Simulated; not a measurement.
# Ge3Rh3Ho3, PBE: a self-consistent calculation at fixed positions

Program: an electronic-structure code (development build), plane waves with its own PAW datasets. The cell is a known structure type with other elements put in, then strained and with its atoms displaced. It was generated, and needn't be a real material.

## Input

Lengths are in Å, energies in eV and positions fractional. Keys for the starting density, mixing and convergence are left out.

```yaml
crystal:
  lattice:
    - [3.569998, 6.329233, -0.004167]
    - [-3.578071, 6.333894, -0.189]
    - [0.09238, -0.05574, 3.701219]
  atoms:
    - { symbol: Ge, position: [0.732021, 0.295993, 0.543141] }
    - { symbol: Ge, position: [0.198213, 0.072872, 0.467152] }
    - { symbol: Ge, position: [0.038741, 0.700806, 0.41965] }
    - { symbol: Rh, position: [0.003071, 0.010345, 0.065498] }
    - { symbol: Ho, position: [0.394214, 0.616256, 0.990562] }
    - { symbol: Ho, position: [0.597384, 0.978833, 0.980201] }
    - { symbol: Ho, position: [0.022748, 0.364942, 0.021203] }
    - { symbol: Rh, position: [0.3391, 0.312353, 0.46213] }
    - { symbol: Rh, position: [0.677658, 0.70566, 0.445306] }
kpoints:
  mp_grid: { grid: [3, 3, 5], shift: [0.0, 0.5, 0.0] }
magnetization:
  spin_polarized: false
scf:
  occupations: { method: fermi_dirac }
  lower_state_search: "off"
hamiltonian:
  pseudopotentials: { kind: paw }
  xc: pbe
basis:
  ecutwfc: 420
```

## Result

- Free energy: -66048.8519 eV per cell, -7338.7613 eV per atom (its zero depends on the PAW datasets)
- Energy extrapolated to zero smearing: -66047.8894 eV per cell
- Valence electrons: 156
- k-points at the start of the run: 23
- Spin: not polarised

Electrons near each atom are the smooth valence density's integral over a sphere (radii in Å: Ge 1.40, Rh 1.40, Ho 1.40). The spheres may overlap, only waves up to 11 Å⁻¹ are summed, and the values aren't ionic charges.

| Atom | Electrons |
|---|---|
| Ge 1 | 12.95 |
| Ge 2 | 13.47 |
| Ge 3 | 13.05 |
| Rh 4 | 16.53 |
| Ho 5 | 19.06 |
| Ho 6 | 19.22 |
| Ho 7 | 19.35 |
| Rh 8 | 16.46 |
| Rh 9 | 16.43 |

Long-wave Fourier components of the smooth valence density, as its integral over the cell times exp(-iG·r), in electrons:

| h k l | d, Å | Re | Im |
|---|---|---|---|
| 1 1 0 | 6.329 | -7.22 | -5.97 |
| 0 1 0 | 6.220 | 1.33 | -5.19 |
| 1 0 0 | 6.219 | 3.90 | -5.42 |
| 0 0 1 | 3.696 | 3.18 | -16.0 |
| 1 2 0 | 3.633 | -10.8 | 3.41 |
| 2 1 0 | 3.633 | 9.63 | -16.4 |
| 1 -1 0 | 3.571 | 11.7 | 17.8 |
| 0 1 -1 | 3.263 | 3.31 | 6.54 |
| 1 1 -1 | 3.235 | 7.54 | -7.49 |
| 1 0 1 | 3.219 | -3.88 | -12.5 |
| 2 2 0 | 3.165 | 22.8 | -2.92 |
| 1 1 1 | 3.151 | 8.41 | 0.20 |
| 1 0 -1 | 3.137 | 6.95 | 9.71 |
| 0 2 0 | 3.110 | -3.46 | -3.97 |

This state isn't known to be the ground state.
